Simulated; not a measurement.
# Li8H8Rh2, r2SCAN: a self-consistent calculation at fixed positions

Program: an electronic-structure code (development build), plane waves with its own PAW datasets. The cell is strained, with displaced atoms. It was generated, and needn't be a real material.

## Input

Lengths are in Å, energies in eV and positions fractional. Keys for the starting density, mixing and convergence are left out.

```yaml
crystal:
  lattice:
    - [-6.350608, 0.029945, 4.240555]
    - [3.053873, -3.114664, 1.910085]
    - [3.098478, 3.233819, 2.024964]
  atoms:
    - { symbol: Li, position: [0.296182, 0.489817, 0.900008] }
    - { symbol: Li, position: [0.805364, 0.991702, 0.410052] }
    - { symbol: Li, position: [0.103976, 0.496735, 0.288952] }
    - { symbol: Li, position: [0.601682, 0.990754, 0.785104] }
    - { symbol: Li, position: [0.189714, 0.013378, 0.586567] }
    - { symbol: Li, position: [0.701011, 0.508062, 0.095651] }
    - { symbol: Li, position: [0.393428, 0.999055, 0.205106] }
    - { symbol: Li, position: [0.892275, 0.499935, 0.711488] }
    - { symbol: H, position: [0.466439, 0.246088, 0.822378] }
    - { symbol: H, position: [0.965836, 0.75256, 0.319015] }
    - { symbol: H, position: [0.148137, 0.786403, 0.925866] }
    - { symbol: H, position: [0.647071, 0.28124, 0.419573] }
    - { symbol: H, position: [0.032633, 0.260421, 0.673765] }
    - { symbol: H, position: [0.531535, 0.759598, 0.171071] }
    - { symbol: H, position: [0.354474, 0.715289, 0.579229] }
    - { symbol: H, position: [0.8543, 0.20814, 0.077869] }
    - { symbol: Rh, position: [0.99797, 0.99848, 0.012663] }
    - { symbol: Rh, position: [0.500535, 0.505264, 0.492318] }
kpoints:
  mp_grid: { grid: [3, 4, 4], shift: [0.5, 0.5, 0.5] }
magnetization:
  spin_polarized: false
scf:
  occupations: { method: fermi_dirac }
  lower_state_search: "off"
hamiltonian:
  pseudopotentials: { kind: paw }
  xc: r2scan
basis:
  ecutwfc: 500
```

## Result

- Free energy: -14606.2845 eV per cell, -811.4602 eV per atom (its zero depends on the PAW datasets)
- Energy extrapolated to zero smearing: -14606.2264 eV per cell
- Valence electrons: 66
- k-points at the start of the run: 24
- Spin: not polarised

Electrons near each atom are the smooth valence density's integral over a sphere (radii in Å: Li 1.40, H 0.66, Rh 1.40). The spheres may overlap, only waves up to 11 Å⁻¹ are summed, and the values aren't ionic charges.

| Atom | Electrons |
|---|---|
| Li 1 | 2.86 |
| Li 2 | 2.88 |
| Li 3 | 2.88 |
| Li 4 | 2.87 |
| Li 5 | 2.86 |
| Li 6 | 2.86 |
| Li 7 | 2.88 |
| Li 8 | 2.86 |
| H 9 | 0.65 |
| H 10 | 0.68 |
| H 11 | 0.66 |
| H 12 | 0.66 |
| H 13 | 0.66 |
| H 14 | 0.66 |
| H 15 | 0.66 |
| H 16 | 0.67 |
| Rh 17 | 16.30 |
| Rh 18 | 16.24 |

Long-wave Fourier components of the smooth valence density, as its integral over the cell times exp(-iG·r), in electrons:

| h k l | d, Å | Re | Im |
|---|---|---|---|
| 1 0 0 | 6.993 | 0.27 | 0.24 |
| 0 0 1 | 4.693 | -0.10 | -1.79 |
| 0 1 0 | 4.516 | 0.10 | 0.60 |
| 1 0 -1 | 4.486 | 22.4 | 0.59 |
| 1 -1 0 | 4.417 | 22.3 | 0.65 |
| 1 -1 -1 | 3.638 | -0.06 | 1.07 |
| 2 0 0 | 3.496 | 21.6 | 0.17 |
| 1 0 1 | 3.492 | 21.6 | -0.45 |
| 1 1 0 | 3.377 | 21.1 | -0.34 |
| 0 1 1 | 3.343 | 20.6 | -0.65 |
| 2 -1 0 | 3.255 | 0.43 | -0.17 |
| 2 0 -1 | 3.246 | -0.21 | 1.96 |
| 0 1 -1 | 3.172 | 17.2 | 0.41 |
| 2 -1 -1 | 3.123 | 16.9 | 1.02 |

This state isn't known to be the ground state.
